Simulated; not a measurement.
# Sn2Rb2S8Li4, a composed functional: a self-consistent calculation at fixed positions

Program: an electronic-structure code (development build), plane waves with its own PAW datasets. The cell is a known structure type with other elements put in, at an estimated volume. It was generated, and needn't be a real material.

## Input

Lengths are in Å, energies in eV and positions fractional. Keys for the starting density, mixing and convergence are left out.

```yaml
crystal:
  lattice:
    - [8.241475, 0.0, 0.0]
    - [0.0, 7.218892, 0.0]
    - [0.0, 0.0, 6.721845]
  atoms:
    - { symbol: Sn, position: [0.5, 0.16993, 0.80797] }
    - { symbol: Sn, position: [0.0, 0.83007, 0.30797] }
    - { symbol: Rb, position: [0.5, 0.84284, 0.30459] }
    - { symbol: Rb, position: [0.0, 0.15716, 0.80459] }
    - { symbol: S, position: [0.5, 0.18476, 0.1754] }
    - { symbol: S, position: [0.0, 0.81524, 0.6754] }
    - { symbol: S, position: [0.5, 0.84406, 0.6973] }
    - { symbol: S, position: [0.0, 0.15594, 0.1973] }
    - { symbol: S, position: [0.25928, 0.3368, 0.6806] }
    - { symbol: S, position: [0.24072, 0.6632, 0.1806] }
    - { symbol: S, position: [0.74072, 0.3368, 0.6806] }
    - { symbol: S, position: [0.75928, 0.6632, 0.1806] }
    - { symbol: Li, position: [0.2453, 0.3324, 0.304] }
    - { symbol: Li, position: [0.2547, 0.6676, 0.804] }
    - { symbol: Li, position: [0.7547, 0.3324, 0.304] }
    - { symbol: Li, position: [0.7453, 0.6676, 0.804] }
kpoints:
  mp_grid: { grid: [3, 3, 3], shift: [0.0, 0.5, 0.0] }
magnetization:
  spin_polarized: false
scf:
  occupations: { method: fermi_dirac }
  lower_state_search: "off"
hamiltonian:
  pseudopotentials: { kind: paw }
  xc: { exchange: r2scan, correlation: pbe }
basis:
  ecutwfc: 500
```

## Result

- Free energy: -26709.5751 eV per cell, -1669.3484 eV per atom (its zero depends on the PAW datasets)
- Energy extrapolated to zero smearing: -26709.3589 eV per cell
- Valence electrons: 106
- k-points at the start of the run: 8
- Spin: not polarised

Electrons near each atom are the smooth valence density's integral over a sphere (radii in Å: Sn 1.40, Rb 1.40, S 1.32, Li 1.40). The spheres may overlap, only waves up to 11 Å⁻¹ are summed, and the values aren't ionic charges.

| Atom | Electrons |
|---|---|
| Sn 1 | 12.17 |
| Sn 2 | 12.17 |
| Rb 3 | 7.73 |
| Rb 4 | 7.73 |
| S 5 | 5.35 |
| S 6 | 5.35 |
| S 7 | 5.35 |
| S 8 | 5.35 |
| S 9 | 5.32 |
| S 10 | 5.32 |
| S 11 | 5.32 |
| S 12 | 5.32 |
| Li 13 | 2.68 |
| Li 14 | 2.68 |
| Li 15 | 2.68 |
| Li 16 | 2.68 |

Long-wave Fourier components of the smooth valence density, as its integral over the cell times exp(-iG·r), in electrons:

| h k l | d, Å | Re | Im |
|---|---|---|---|
| 0 1 0 | 7.219 | 14.3 | 0.00 |
| 1 1 0 | 5.430 | 0.00 | 9.96 |
| 1 -1 0 | 5.430 | 0.00 | -9.96 |
| 1 0 1 | 5.209 | -4.27 | -9.98 |
| 1 0 -1 | 5.209 | -4.27 | 9.98 |
| 0 1 1 | 4.919 | 19.9 | -7.45 |
| 0 1 -1 | 4.919 | -19.9 | -7.45 |
| 1 1 1 | 4.224 | -1.54 | -3.83 |
| 1 1 -1 | 4.224 | -1.54 | 3.83 |
| 1 -1 1 | 4.224 | -1.54 | -3.83 |
| 1 -1 -1 | 4.224 | -1.54 | 3.83 |
| 2 0 0 | 4.121 | 22.9 | 0.00 |
| 0 2 0 | 3.609 | -31.9 | 0.00 |
| 2 1 0 | 3.579 | 32.1 | 0.00 |

This state isn't known to be the ground state.
